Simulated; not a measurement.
# Cl2, PBE: a self-consistent calculation at fixed positions

Program: an electronic-structure code (development build), plane waves with its own PAW datasets. The system is an isolated atom, molecule or cluster in a periodic box.

## Input

Lengths are in Å, energies in eV and positions fractional. Keys for the starting density, mixing and convergence are left out.

```yaml
crystal:
  lattice:
    - [10.022412, 0.0, 0.0]
    - [0.0, 8.539518, 0.0]
    - [0.0, 0.0, 11.725236]
  atoms:
    - { symbol: Cl, position: [0.524463, 0.981958, 0.45446] }
    - { symbol: Cl, position: [0.422584, 0.009994, 0.594178] }
kpoints:
  mp_grid: { grid: [1, 1, 1], shift: [0.0, 0.0, 0.0] }
magnetization:
  spin_polarized: false
scf:
  occupations: { method: gaussian, width: 0.1741 }
  lower_state_search: "off"
hamiltonian:
  pseudopotentials: { kind: paw }
  xc: pbe
basis:
  ecutwfc: 420
```

## Result

- Free energy: -2158.8522 eV per cell, -1079.4261 eV per atom (its zero depends on the PAW datasets)
- Energy extrapolated to zero smearing: -2158.8522 eV per cell
- Valence electrons: 14
- k-points at the start of the run: 1
- Spin: not polarised

Electrons near each atom are the smooth valence density's integral over a sphere (radii in Å: Cl 1.28). The spheres may overlap, only waves up to 11 Å⁻¹ are summed, and the values aren't ionic charges.

| Atom | Electrons |
|---|---|
| Cl 1 | 6.28 |
| Cl 2 | 6.28 |

Long-wave Fourier components of the smooth valence density, as its integral over the cell times exp(-iG·r), in electrons:

| h k l | d, Å | Re | Im |
|---|---|---|---|
| 0 0 1 | 11.725 | -12.0 | 1.84 |
| 1 0 0 | 10.022 | -12.3 | -2.06 |
| 0 1 0 | 8.540 | 12.7 | 0.32 |
| 1 0 1 | 7.619 | 12.3 | 0.17 |
| 1 0 -1 | 7.619 | 8.67 | 2.86 |
| 0 1 1 | 6.903 | -10.5 | 1.34 |
| 0 1 -1 | 6.903 | -11.2 | -2.02 |
| 1 1 0 | 6.500 | -11.4 | -2.21 |
| 1 -1 0 | 6.500 | -10.8 | -1.54 |
| 0 0 2 | 5.863 | 7.10 | -2.24 |
| 1 1 1 | 5.685 | 11.1 | 0.43 |
| 1 1 -1 | 5.685 | 8.44 | 3.03 |
| 1 -1 1 | 5.685 | 11.3 | -0.13 |
| 1 -1 -1 | 5.685 | 7.29 | 2.21 |

This state isn't known to be the ground state.
